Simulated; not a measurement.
# B2Fe2O5, PBE: a self-consistent calculation at fixed positions

Program: an electronic-structure code (development build), plane waves with its own PAW datasets. The cell is a crystal's, with a point defect. It was generated, and needn't be a real material.

## Input

Lengths are in Å, energies in eV and positions fractional. Keys for the starting density, mixing and convergence are left out.

```yaml
crystal:
  lattice:
    - [2.134516, 3.947, -0.077729]
    - [-2.446978, 4.127399, 0.049457]
    - [-0.028669, -2.708513, 4.650983]
  atoms:
    - { symbol: B, position: [0.230226, 0.275853, 0.758637] }
    - { symbol: B, position: [0.742442, 0.756371, 0.256735] }
    - { symbol: Fe, position: [0.99998, 0.007443, 0.000939] }
    - { symbol: Fe, position: [0.499508, 0.515797, 0.508663] }
    - { symbol: O, position: [0.558296, 0.943523, 0.73789] }
    - { symbol: O, position: [0.261947, 0.540736, 0.75993] }
    - { symbol: O, position: [0.930441, 0.269514, 0.745663] }
    - { symbol: O, position: [0.438173, 0.056977, 0.249718] }
    - { symbol: O, position: [0.755615, 0.435471, 0.253258] }
kpoints:
  mp_grid: { grid: [5, 5, 4], shift: [0.0, 0.0, 0.5] }
magnetization:
  spin_polarized: false
scf:
  occupations: { method: fermi_dirac }
  lower_state_search: "off"
hamiltonian:
  pseudopotentials: { kind: paw }
  xc: pbe
basis:
  ecutwfc: 420
```

## Result

- Free energy: -12107.9174 eV per cell, -1345.3242 eV per atom (its zero depends on the PAW datasets)
- Energy extrapolated to zero smearing: -12107.7688 eV per cell
- Valence electrons: 68
- k-points at the start of the run: 50
- Spin: not polarised

Electrons near each atom are the smooth valence density's integral over a sphere (radii in Å: B 1.15, Fe 1.40, O 0.95). The spheres may overlap, only waves up to 11 Å⁻¹ are summed, and the values aren't ionic charges.

| Atom | Electrons |
|---|---|
| B 1 | 5.15 |
| B 2 | 3.69 |
| Fe 3 | 16.10 |
| Fe 4 | 16.09 |
| O 5 | 5.76 |
| O 6 | 5.87 |
| O 7 | 5.93 |
| O 8 | 5.84 |
| O 9 | 5.74 |

Long-wave Fourier components of the smooth valence density, as its integral over the cell times exp(-iG·r), in electrons:

| h k l | d, Å | Re | Im |
|---|---|---|---|
| 0 0 1 | 4.636 | -0.28 | 5.96 |
| 0 1 0 | 3.994 | -0.86 | -5.02 |
| 1 1 -1 | 3.880 | 5.27 | -0.83 |
| 1 0 0 | 3.657 | -4.66 | 1.94 |
| 0 1 -1 | 3.471 | 22.6 | 0.07 |
| 1 1 0 | 3.470 | 16.6 | -6.20 |
| 1 0 -1 | 3.443 | 17.6 | -3.89 |
| 0 1 1 | 2.717 | 21.4 | -3.15 |
| 1 1 -2 | 2.646 | 27.5 | 2.98 |
| 1 0 1 | 2.514 | 25.3 | 2.08 |
| 1 2 -1 | 2.398 | 12.3 | 0.55 |
| 0 0 2 | 2.318 | -0.35 | -1.19 |
| 1 0 -2 | 2.312 | 2.87 | -2.68 |
| 1 -1 0 | 2.283 | 10.7 | 4.92 |

This state isn't known to be the ground state.
